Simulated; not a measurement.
# PtPEu2, a composed functional: a self-consistent calculation at fixed positions

Program: an electronic-structure code (development build), plane waves with its own PAW datasets. The cell is a known structure type with other elements put in, then strained and with its atoms displaced. It was generated, and needn't be a real material.

## Input

Lengths are in Å, energies in eV and positions fractional. Keys for the starting density, mixing and convergence are left out.

```yaml
crystal:
  lattice:
    - [2.033191, 3.598879, 0.020671]
    - [-2.028513, 3.596178, -0.000571]
    - [0.035279, -2.378226, 7.118892]
  atoms:
    - { symbol: Pt, position: [0.968227, 0.025809, 0.026749] }
    - { symbol: P, position: [0.451051, 0.526611, 0.473415] }
    - { symbol: Eu, position: [0.102573, 0.267421, 0.690351] }
    - { symbol: Eu, position: [0.767378, 0.721983, 0.29098] }
kpoints:
  mp_grid: { grid: [5, 5, 3], shift: [0.0, 0.5, 0.0] }
magnetization:
  spin_polarized: false
scf:
  occupations: { method: gaussian, width: 0.0194 }
  lower_state_search: "off"
hamiltonian:
  pseudopotentials: { kind: paw }
  xc: { exchange: rpw86, correlation: vwn5 }
basis:
  ecutwfc: 420
```

## Result

- Free energy: -31274.5511 eV per cell, -7818.6378 eV per atom (its zero depends on the PAW datasets)
- Energy extrapolated to zero smearing: -31274.5492 eV per cell
- Valence electrons: 57
- k-points at the start of the run: 38
- Spin: not polarised

Electrons near each atom are the smooth valence density's integral over a sphere (radii in Å: Pt 1.40, P 1.39, Eu 1.40). The spheres may overlap, only waves up to 11 Å⁻¹ are summed, and the values aren't ionic charges.

| Atom | Electrons |
|---|---|
| Pt 1 | 16.92 |
| P 2 | 4.95 |
| Eu 3 | 14.80 |
| Eu 4 | 14.90 |

Long-wave Fourier components of the smooth valence density, as its integral over the cell times exp(-iG·r), in electrons:

| h k l | d, Å | Re | Im |
|---|---|---|---|
| 0 0 1 | 7.125 | 2.68 | -4.05 |
| 0 0 2 | 3.563 | -3.17 | -5.41 |
| 1 1 -1 | 3.544 | 8.43 | 2.17 |
| 1 0 0 | 3.498 | 19.6 | 5.98 |
| 0 1 0 | 3.484 | 6.58 | -1.66 |
| 1 1 0 | 3.415 | -3.34 | -7.77 |
| 0 1 -1 | 3.362 | -4.62 | -0.27 |
| 1 0 -1 | 3.348 | -5.86 | -2.45 |
| 1 1 -2 | 2.977 | 29.6 | 9.45 |
| 1 0 1 | 2.967 | 23.9 | 6.96 |
| 0 1 1 | 2.940 | 30.7 | -1.81 |
| 1 1 1 | 2.760 | 18.5 | 3.66 |
| 0 1 -2 | 2.733 | 20.8 | 1.41 |
| 1 0 -2 | 2.710 | 8.87 | 5.69 |

This state isn't known to be the ground state.
